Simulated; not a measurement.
# Dy2Rh4, PBE: a self-consistent calculation at fixed positions

Program: an electronic-structure code (development build), plane waves with its own PAW datasets. The cell matches entry 1524819 of the Crystallography Open Database, at 1.047 times its volume per atom.

## Input

Lengths are in Å, energies in eV and positions fractional. Keys for the starting density, mixing and convergence are left out.

```yaml
crystal:
  lattice:
    - [0.0, 3.78049741, 3.78049741]
    - [3.78049741, 0.0, 3.78049741]
    - [3.78049741, 3.78049741, 0.0]
  atoms:
    - { symbol: Dy, position: [0.0, 0.0, 0.0], spin: 5, spin_axis: [0.70711, 0.70711, 0.0] }
    - { symbol: Dy, position: [0.25, 0.25, 0.25], spin: -5, spin_axis: [0.70711, 0.70711, 0.0] }
    - { symbol: Rh, position: [0.625, 0.625, 0.625], spin: 1, spin_axis: [0.70711, 0.70711, 0.0] }
    - { symbol: Rh, position: [0.125, 0.625, 0.625], spin: -1, spin_axis: [0.70711, 0.70711, 0.0] }
    - { symbol: Rh, position: [0.625, 0.625, 0.125], spin: 1, spin_axis: [0.70711, 0.70711, 0.0] }
    - { symbol: Rh, position: [0.625, 0.125, 0.625], spin: -1, spin_axis: [0.70711, 0.70711, 0.0] }
kpoints:
  mp_grid: { grid: [4, 4, 4], shift: [0.0, 0.0, 0.0] }
magnetization:
  noncollinear: true
  spin_orbit: false
scf:
  occupations: { method: fermi_dirac }
hamiltonian:
  pseudopotentials: { kind: paw }
  xc: pbe
basis:
  ecutwfc: 420
```

## Result

- Free energy: -46826.3258 eV per cell, -7804.3876 eV per atom (its zero depends on the PAW datasets)
- Energy extrapolated to zero smearing: -46826.0904 eV per cell
- Valence electrons: 108
- k-points at the start of the run: 64 (the crystal's symmetry wasn't imposed)
- Spin: spinor wavefunctions
- Total spin moment of the cell: about (0.0, 0.0, 0.0) μB

Electrons near each atom are the smooth valence density's integral over a sphere (radii in Å: Dy 1.40, Rh 1.40). The spheres may overlap, only waves up to 11 Å⁻¹ are summed, and the values aren't ionic charges. The spin moments are the program's own, under a smooth weight round each atom that overlaps its neighbours', so an atom can show some of a neighbour's spin and they needn't add up to the total.

| Atom | Electrons | Spin moment (x, y, z), μB |
|---|---|---|
| Dy 1 | 17.87 | 3.24, 3.24, 0.00 |
| Dy 2 | 17.87 | -3.24, -3.24, 0.00 |
| Rh 3 | 16.37 | 0.00, 0.00, 0.00 |
| Rh 4 | 16.36 | 0.00, 0.00, 0.00 |
| Rh 5 | 16.36 | 0.00, 0.00, 0.00 |
| Rh 6 | 16.37 | 0.00, 0.00, 0.00 |

Long-wave Fourier components of the smooth valence density, as its integral over the cell times exp(-iG·r), in electrons:

| h k l | d, Å | Re | Im |
|---|---|---|---|
| 0 0 1 | 4.365 | -3.58 | 3.58 |
| 0 1 0 | 4.365 | -3.58 | 3.58 |
| 1 0 0 | 4.365 | -3.58 | 3.58 |
| 1 1 1 | 4.365 | -3.58 | -3.58 |
| 1 2 1 | 2.673 | 22.9 | 0.00 |
| 2 1 1 | 2.673 | 22.9 | 0.00 |
| 0 1 -1 | 2.673 | 22.9 | 0.00 |
| 1 0 -1 | 2.673 | 22.9 | 0.00 |
| 1 1 2 | 2.673 | 22.9 | 0.00 |
| 1 -1 0 | 2.673 | 22.9 | 0.00 |
| 0 1 2 | 2.280 | 21.3 | 21.3 |
| 0 2 1 | 2.280 | 21.3 | 21.3 |
| 1 0 2 | 2.280 | 21.3 | 21.3 |
| 1 1 -1 | 2.280 | 21.3 | -21.3 |

This state isn't known to be the ground state. An open f shell has many self-consistent states, and a run often ends in a higher one.
